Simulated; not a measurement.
# VEu3, r2SCAN: a self-consistent calculation at fixed positions

Program: an electronic-structure code (development build), plane waves with its own PAW datasets. The cell is a known structure type with other elements put in, at an estimated volume. It was generated, and needn't be a real material.

## Input

Lengths are in Å, energies in eV and positions fractional. Keys for the starting density, mixing and convergence are left out.

```yaml
crystal:
  lattice:
    - [4.84942087, 0.0, 0.0]
    - [0.0, 4.84942087, 0.0]
    - [0.0, 0.0, 4.91235748]
  atoms:
    - { symbol: V, position: [0.0, 0.0, 0.0] }
    - { symbol: Eu, position: [0.0, 0.5, 0.5] }
    - { symbol: Eu, position: [0.5, 0.0, 0.5] }
    - { symbol: Eu, position: [0.5, 0.5, 0.0] }
kpoints:
  mp_grid: { grid: [4, 4, 4], shift: [0.5, 0.5, 0.0] }
magnetization:
  spin_polarized: false
scf:
  occupations: { method: fermi_dirac }
  lower_state_search: standard
hamiltonian:
  pseudopotentials: { kind: paw }
  xc: r2scan
basis:
  ecutwfc: 500
```

## Result

- Free energy: -29233.0548 eV per cell, -7308.2637 eV per atom (its zero depends on the PAW datasets)
- Energy extrapolated to zero smearing: -29232.8564 eV per cell
- Valence electrons: 64
- k-points at the start of the run: 32 (the crystal's symmetry wasn't imposed)
- Spin: not polarised

Electrons near each atom are the smooth valence density's integral over a sphere (radii in Å: V 1.40, Eu 1.40). The spheres may overlap, only waves up to 11 Å⁻¹ are summed, and the values aren't ionic charges.

| Atom | Electrons |
|---|---|
| V 1 | 11.69 |
| Eu 2 | 14.79 |
| Eu 3 | 14.79 |
| Eu 4 | 14.79 |

Long-wave Fourier components of the smooth valence density, as its integral over the cell times exp(-iG·r), in electrons:

| h k l | d, Å | Re | Im |
|---|---|---|---|
| 0 0 1 | 4.912 | -2.45 | 0.00 |
| 0 1 0 | 4.849 | -2.42 | 0.00 |
| 1 0 0 | 4.849 | -2.42 | 0.00 |
| 0 1 1 | 3.451 | -1.67 | 0.00 |
| 0 1 -1 | 3.451 | -1.67 | 0.00 |
| 1 0 1 | 3.451 | -1.66 | 0.00 |
| 1 0 -1 | 3.451 | -1.66 | 0.00 |
| 1 1 0 | 3.429 | -1.65 | 0.00 |
| 1 -1 0 | 3.429 | -1.65 | 0.00 |
| 1 1 1 | 2.812 | 34.8 | 0.00 |
| 1 1 -1 | 2.812 | 34.8 | 0.00 |
| 1 -1 1 | 2.812 | 34.8 | 0.00 |
| 1 -1 -1 | 2.812 | 34.8 | 0.00 |
| 0 0 2 | 2.456 | 30.5 | 0.00 |

This state isn't known to be the ground state.
